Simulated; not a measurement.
# Zn2Ga2CuS4, PBE: a self-consistent calculation at fixed positions

Program: an electronic-structure code (development build), plane waves with its own PAW datasets. The cell is a crystal's, with a point defect. It was generated, and needn't be a real material.

## Input

Lengths are in Å, energies in eV and positions fractional. Keys for the starting density, mixing and convergence are left out.

```yaml
crystal:
  lattice:
    - [0.030411, 5.511062, 0.004475]
    - [5.513362, 0.030411, -0.039934]
    - [2.811306, 2.766318, -5.539857]
  atoms:
    - { symbol: Zn, position: [0.760619, 0.254992, 0.484565] }
    - { symbol: Zn, position: [0.260117, 0.745846, 0.501712] }
    - { symbol: Ga, position: [0.983175, 0.995802, 0.015384] }
    - { symbol: Cu, position: [0.506197, 0.519988, 0.985022] }
    - { symbol: S, position: [0.602867, 0.606746, 0.27691] }
    - { symbol: S, position: [0.341889, 0.883197, 0.746938] }
    - { symbol: S, position: [0.120013, 0.11879, 0.260604] }
    - { symbol: S, position: [0.862482, 0.34963, 0.772579] }
    - { symbol: Ga, position: [0.92932, 0.435352, 0.062272] }
kpoints:
  mp_grid: { grid: [4, 4, 3], shift: [0.0, 0.0, 0.5] }
magnetization:
  spin_polarized: false
scf:
  occupations: { method: fermi_dirac }
  lower_state_search: "off"
hamiltonian:
  pseudopotentials: { kind: paw }
  xc: pbe
basis:
  ecutwfc: 420
```

## Result

- Free energy: -24437.5976 eV per cell, -2715.2886 eV per atom (its zero depends on the PAW datasets)
- Energy extrapolated to zero smearing: -24437.5378 eV per cell
- Valence electrons: 93
- k-points at the start of the run: 26
- Spin: not polarised

Electrons near each atom are the smooth valence density's integral over a sphere (radii in Å: Zn 1.40, Ga 1.40, Cu 1.40, S 1.32). The spheres may overlap, only waves up to 11 Å⁻¹ are summed, and the values aren't ionic charges.

| Atom | Electrons |
|---|---|
| Zn 1 | 11.53 |
| Zn 2 | 11.48 |
| Ga 3 | 12.28 |
| Cu 4 | 18.50 |
| S 5 | 5.55 |
| S 6 | 5.41 |
| S 7 | 5.52 |
| S 8 | 5.48 |
| Ga 9 | 12.60 |

Long-wave Fourier components of the smooth valence density, as its integral over the cell times exp(-iG·r), in electrons:

| h k l | d, Å | Re | Im |
|---|---|---|---|
| 0 0 1 | 5.522 | 17.6 | -4.69 |
| 0 1 1 | 4.961 | -17.4 | -0.35 |
| 1 0 0 | 4.934 | 4.14 | 5.86 |
| 1 0 1 | 4.928 | 6.99 | 0.72 |
| 0 1 0 | 4.904 | -16.1 | -2.82 |
| 1 1 1 | 3.919 | -1.96 | -4.16 |
| 1 -1 0 | 3.876 | -2.89 | 2.40 |
| 1 1 2 | 3.210 | 32.3 | 11.1 |
| 1 -1 -1 | 3.189 | 31.2 | 7.26 |
| 1 1 0 | 3.182 | 37.1 | -20.8 |
| 1 -1 1 | 3.156 | 31.9 | -5.81 |
| 0 1 2 | 3.082 | -13.0 | 0.59 |
| 1 0 -1 | 3.063 | 0.10 | 10.5 |
| 1 0 2 | 3.059 | 0.30 | -5.42 |

This state isn't known to be the ground state.
